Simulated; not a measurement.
# NSm, PBE: a self-consistent calculation at fixed positions

Program: an electronic-structure code (development build), plane waves with its own PAW datasets. The cell matches entry 1537955 of the Crystallography Open Database, at 1.032 times its volume per atom.

## Input

Lengths are in Å, energies in eV and positions fractional. Keys for the starting density, mixing and convergence are left out.

```yaml
crystal:
  lattice:
    - [0.0, 2.540522, 2.540522]
    - [2.540522, 0.0, 2.540522]
    - [2.540522, 2.540522, 0.0]
  atoms:
    - { symbol: "N", position: [0.0, 0.0, 0.0] }
    - { symbol: Sm, position: [0.5, 0.5, 0.5] }
kpoints:
  mp_grid: { grid: [6, 6, 6], shift: [0.0, 0.0, 0.0] }
magnetization:
  spin_polarized: false
scf:
  occupations: { method: fermi_dirac }
  lower_state_search: "off"
hamiltonian:
  pseudopotentials: { kind: paw }
  xc: pbe
basis:
  ecutwfc: 420
```

## Result

- Free energy: -8626.8723 eV per cell, -4313.4361 eV per atom (its zero depends on the PAW datasets)
- Energy extrapolated to zero smearing: -8626.5211 eV per cell
- Valence electrons: 21
- k-points at the start of the run: 16
- Spin: not polarised

Electrons near each atom are the smooth valence density's integral over a sphere (radii in Å: N 1.02, Sm 1.40). The spheres may overlap, only waves up to 11 Å⁻¹ are summed, and the values aren't ionic charges.

| Atom | Electrons |
|---|---|
| N 1 | 4.72 |
| Sm 2 | 13.74 |

Long-wave Fourier components of the smooth valence density, as its integral over the cell times exp(-iG·r), in electrons:

| h k l | d, Å | Re | Im |
|---|---|---|---|
| 0 0 1 | 2.933 | -5.04 | 0.00 |
| 0 1 0 | 2.933 | -5.04 | 0.00 |
| 1 0 0 | 2.933 | -5.04 | 0.00 |
| 1 1 1 | 2.933 | -5.04 | 0.00 |
| 0 1 1 | 2.541 | 10.2 | 0.00 |
| 1 0 1 | 2.541 | 10.2 | 0.00 |
| 1 1 0 | 2.541 | 10.2 | 0.00 |
| 0 1 -1 | 1.796 | 5.66 | 0.00 |
| 1 0 -1 | 1.796 | 5.66 | 0.00 |
| 1 1 2 | 1.796 | 5.66 | 0.00 |
| 1 2 1 | 1.796 | 5.66 | 0.00 |
| 1 -1 0 | 1.796 | 5.66 | 0.00 |
| 2 1 1 | 1.796 | 5.66 | 0.00 |
| 0 1 2 | 1.532 | -1.71 | 0.00 |

This state isn't known to be the ground state.
